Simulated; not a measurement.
# LiCs2F6In, PBEsol: a self-consistent calculation at fixed positions

Program: an electronic-structure code (development build), plane waves with its own PAW datasets. The cell is a known structure type with other elements put in, then strained and with its atoms displaced. It was generated, and needn't be a real material.

## Input

Lengths are in Å, energies in eV and positions fractional. Keys for the starting density, mixing and convergence are left out.

```yaml
crystal:
  lattice:
    - [3.320095, 5.461324, 0.035633]
    - [-3.281762, 5.439192, -0.011809]
    - [0.038612, 0.011195, 5.169774]
  atoms:
    - { symbol: Li, position: [0.021035, 0.989486, 0.486396], spin: 0.1 }
    - { symbol: Cs, position: [0.349667, 0.324964, 0.249964], spin: 0.1 }
    - { symbol: Cs, position: [0.677555, 0.694509, 0.728849], spin: 0.1 }
    - { symbol: F, position: [0.130683, 0.136592, 0.731127], spin: 0.1 }
    - { symbol: F, position: [0.724223, 0.14697, 0.771417], spin: 0.1 }
    - { symbol: F, position: [0.130497, 0.699343, 0.749276], spin: 0.1 }
    - { symbol: F, position: [0.262318, 0.897425, 0.236152], spin: 0.1 }
    - { symbol: F, position: [0.84732, 0.849042, 0.222888], spin: 0.1 }
    - { symbol: F, position: [0.84668, 0.260251, 0.246983], spin: 0.1 }
    - { symbol: In, position: [0.001223, 0.009002, 0.994583], spin: 0.1 }
kpoints:
  mp_grid: { grid: [3, 3, 4], shift: [0.5, 0.5, 0.0] }
magnetization:
  spin_polarized: true
scf:
  occupations: { method: fermi_dirac, width: 0.0271 }
hamiltonian:
  pseudopotentials: { kind: paw }
  xc: pbesol
basis:
  ecutwfc: 420
total_charge: 1.0
```

## Result

- Free energy: -21713.8660 eV per cell, -2171.3866 eV per atom (its zero depends on the PAW datasets)
- Energy extrapolated to zero smearing: -21713.8485 eV per cell
- Valence electrons: 75
- k-points at the start of the run: 19
- Spin: collinear
- Total spin moment of the cell: about 1.0 μB

Electrons near each atom are the smooth valence density's integral over a sphere (radii in Å: Li 1.40, Cs 1.40, F 0.96, In 1.40). The spheres may overlap, only waves up to 11 Å⁻¹ are summed, and the values aren't ionic charges. The spin moments are the program's own, from other spheres that don't overlap.

| Atom | Electrons | Spin moment, μB |
|---|---|---|
| Li 1 | 3.71 | 0.00 |
| Cs 2 | 6.65 | 0.00 |
| Cs 3 | 6.65 | 0.01 |
| F 4 | 6.69 | 0.11 |
| F 5 | 6.65 | 0.17 |
| F 6 | 6.60 | 0.18 |
| F 7 | 6.69 | 0.11 |
| F 8 | 6.61 | 0.18 |
| F 9 | 6.69 | 0.13 |
| In 10 | 12.25 | 0.07 |

Long-wave Fourier components of the smooth valence density, as its integral over the cell times exp(-iG·r), in electrons:

| h k l | d, Å | Re | Im |
|---|---|---|---|
| 1 0 0 | 5.664 | 21.5 | 1.26 |
| 0 1 0 | 5.630 | 22.8 | -1.38 |
| 1 1 0 | 5.450 | 19.2 | 0.79 |
| 0 0 1 | 5.169 | 8.96 | 0.11 |
| 1 0 1 | 3.846 | 6.15 | 3.09 |
| 0 1 -1 | 3.827 | 10.0 | 1.37 |
| 1 0 -1 | 3.790 | 7.68 | -0.18 |
| 0 1 1 | 3.788 | 5.93 | -1.90 |
| 1 1 1 | 3.759 | 7.82 | 1.24 |
| 1 1 -1 | 3.743 | 7.58 | 2.24 |
| 1 -1 0 | 3.301 | 9.52 | -0.95 |
| 2 1 0 | 3.192 | 7.52 | -0.80 |
| 1 2 0 | 3.174 | 7.55 | -9.70 |
| 2 0 0 | 2.832 | -8.21 | -1.67 |

This state isn't known to be the ground state.
